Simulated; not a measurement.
# Tl3Na3Mg3, r2SCAN: a self-consistent calculation at fixed positions

Program: an electronic-structure code (development build), plane waves with its own PAW datasets. The cell is a known structure type with other elements put in, then strained and with its atoms displaced. It was generated, and needn't be a real material.

## Input

Lengths are in Å, energies in eV and positions fractional. Keys for the starting density, mixing and convergence are left out.

```yaml
crystal:
  lattice:
    - [3.709967, 6.420531, 0.002411]
    - [-3.703826, 6.416986, 0.001399]
    - [0.00062, 0.001348, 4.543954]
  atoms:
    - { symbol: Tl, position: [0.33079, 0.334382, 0.507555] }
    - { symbol: Tl, position: [0.664915, 0.672744, 0.509874] }
    - { symbol: Na, position: [0.549069, 0.448805, 0.012406] }
    - { symbol: Na, position: [0.438605, 0.00668, 0.990211] }
    - { symbol: Na, position: [0.97886, 0.581964, 0.000721] }
    - { symbol: Tl, position: [0.984969, 0.013697, 0.999161] }
    - { symbol: Mg, position: [0.240778, 0.743373, 0.512748] }
    - { symbol: Mg, position: [0.743932, 0.00525, 0.501004] }
    - { symbol: Mg, position: [0.016479, 0.232717, 0.49702] }
kpoints:
  mp_grid: { grid: [3, 3, 4], shift: [0.0, 0.0, 0.0] }
magnetization:
  spin_polarized: false
scf:
  occupations: { method: tetrahedron }
  lower_state_search: "off"
hamiltonian:
  pseudopotentials: { kind: paw }
  xc: r2scan
basis:
  ecutwfc: 500
```

## Result

- Free energy: -44621.0907 eV per cell, -4957.8990 eV per atom (its zero depends on the PAW datasets)
- Valence electrons: 96
- k-points at the start of the run: 19
- Spin: not polarised

Electrons near each atom are the smooth valence density's integral over a sphere (radii in Å: Tl 1.40, Na 1.40, Mg 1.40). The spheres may overlap, only waves up to 11 Å⁻¹ are summed, and the values aren't ionic charges.

| Atom | Electrons |
|---|---|
| Tl 1 | 11.45 |
| Tl 2 | 11.40 |
| Na 3 | 8.33 |
| Na 4 | 8.33 |
| Na 5 | 8.32 |
| Tl 6 | 11.46 |
| Mg 7 | 8.92 |
| Mg 8 | 8.95 |
| Mg 9 | 8.93 |

Long-wave Fourier components of the smooth valence density, as its integral over the cell times exp(-iG·r), in electrons:

| h k l | d, Å | Re | Im |
|---|---|---|---|
| 1 0 0 | 6.423 | 1.85 | 0.47 |
| 1 1 0 | 6.419 | 1.47 | 1.51 |
| 0 1 0 | 6.417 | 3.14 | 0.12 |
| 0 0 1 | 4.544 | -11.6 | 1.51 |
| 1 0 1 | 3.710 | 3.46 | 1.68 |
| 1 1 1 | 3.710 | 3.28 | -1.21 |
| 0 1 1 | 3.709 | 1.51 | 0.92 |
| 1 0 -1 | 3.708 | 1.88 | 2.56 |
| 0 1 -1 | 3.708 | 3.55 | -0.29 |
| 1 1 -1 | 3.708 | 3.25 | 0.33 |
| 2 1 0 | 3.708 | 9.51 | -6.01 |
| 1 -1 0 | 3.707 | 12.1 | 5.66 |
| 1 2 0 | 3.705 | 7.54 | 3.14 |
| 2 0 0 | 3.211 | 9.58 | 0.91 |

This state isn't known to be the ground state.
